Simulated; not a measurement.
# Mn2V2, LDA: a self-consistent calculation at fixed positions

Program: an electronic-structure code (development build), plane waves with its own PAW datasets. The cell is disordered. It was generated, and needn't be a real material.

## Input

Lengths are in Å, energies in eV and positions fractional. Keys for the starting density, mixing and convergence are left out.

```yaml
crystal:
  lattice:
    - [3.346557, 0.440655, 0.488944]
    - [-0.024336, 3.611067, -0.290919]
    - [0.057742, 0.302804, 4.022773]
  atoms:
    - { symbol: Mn, position: [0.540504, 0.214573, 0.854792] }
    - { symbol: Mn, position: [0.174637, 0.752108, 0.76248] }
    - { symbol: V, position: [0.733123, 0.792082, 0.297372] }
    - { symbol: V, position: [0.162523, 0.251113, 0.399138] }
kpoints:
  mp_grid: { grid: [5, 5, 5], shift: [0.5, 0.0, 0.5] }
magnetization:
  spin_polarized: false
scf:
  occupations: { method: fermi_dirac, width: 0.012 }
  lower_state_search: "off"
hamiltonian:
  pseudopotentials: { kind: paw }
  xc: lda
basis:
  ecutwfc: 420
```

## Result

- Free energy: -13401.6577 eV per cell, -3350.4144 eV per atom (its zero depends on the PAW datasets)
- Energy extrapolated to zero smearing: -13401.6563 eV per cell
- Valence electrons: 56
- k-points at the start of the run: 63
- Spin: not polarised

Electrons near each atom are the smooth valence density's integral over a sphere (radii in Å: Mn 1.40, V 1.40). The spheres may overlap, only waves up to 11 Å⁻¹ are summed, and the values aren't ionic charges.

| Atom | Electrons |
|---|---|
| Mn 1 | 15.18 |
| Mn 2 | 15.33 |
| V 3 | 12.71 |
| V 4 | 12.97 |

Long-wave Fourier components of the smooth valence density, as its integral over the cell times exp(-iG·r), in electrons:

| h k l | d, Å | Re | Im |
|---|---|---|---|
| 0 0 1 | 3.977 | -2.66 | 6.20 |
| 0 1 0 | 3.599 | 5.15 | -0.05 |
| 1 0 0 | 3.341 | -1.95 | -5.86 |
| 1 0 1 | 2.801 | 1.75 | -0.74 |
| 0 1 -1 | 2.702 | 0.42 | -0.95 |
| 0 1 1 | 2.637 | 1.08 | -1.08 |
| 1 1 0 | 2.600 | -5.02 | 11.0 |
| 1 0 -1 | 2.369 | -16.7 | 7.62 |
| 1 -1 0 | 2.321 | 0.34 | -5.72 |
| 1 1 1 | 2.299 | -4.27 | 25.4 |
| 1 -1 1 | 2.132 | 4.67 | -26.2 |
| 1 1 -1 | 2.071 | 16.9 | -8.52 |
| 0 0 2 | 1.988 | -12.1 | 16.8 |
| 1 -1 -1 | 1.898 | -19.2 | 9.23 |

This state isn't known to be the ground state.
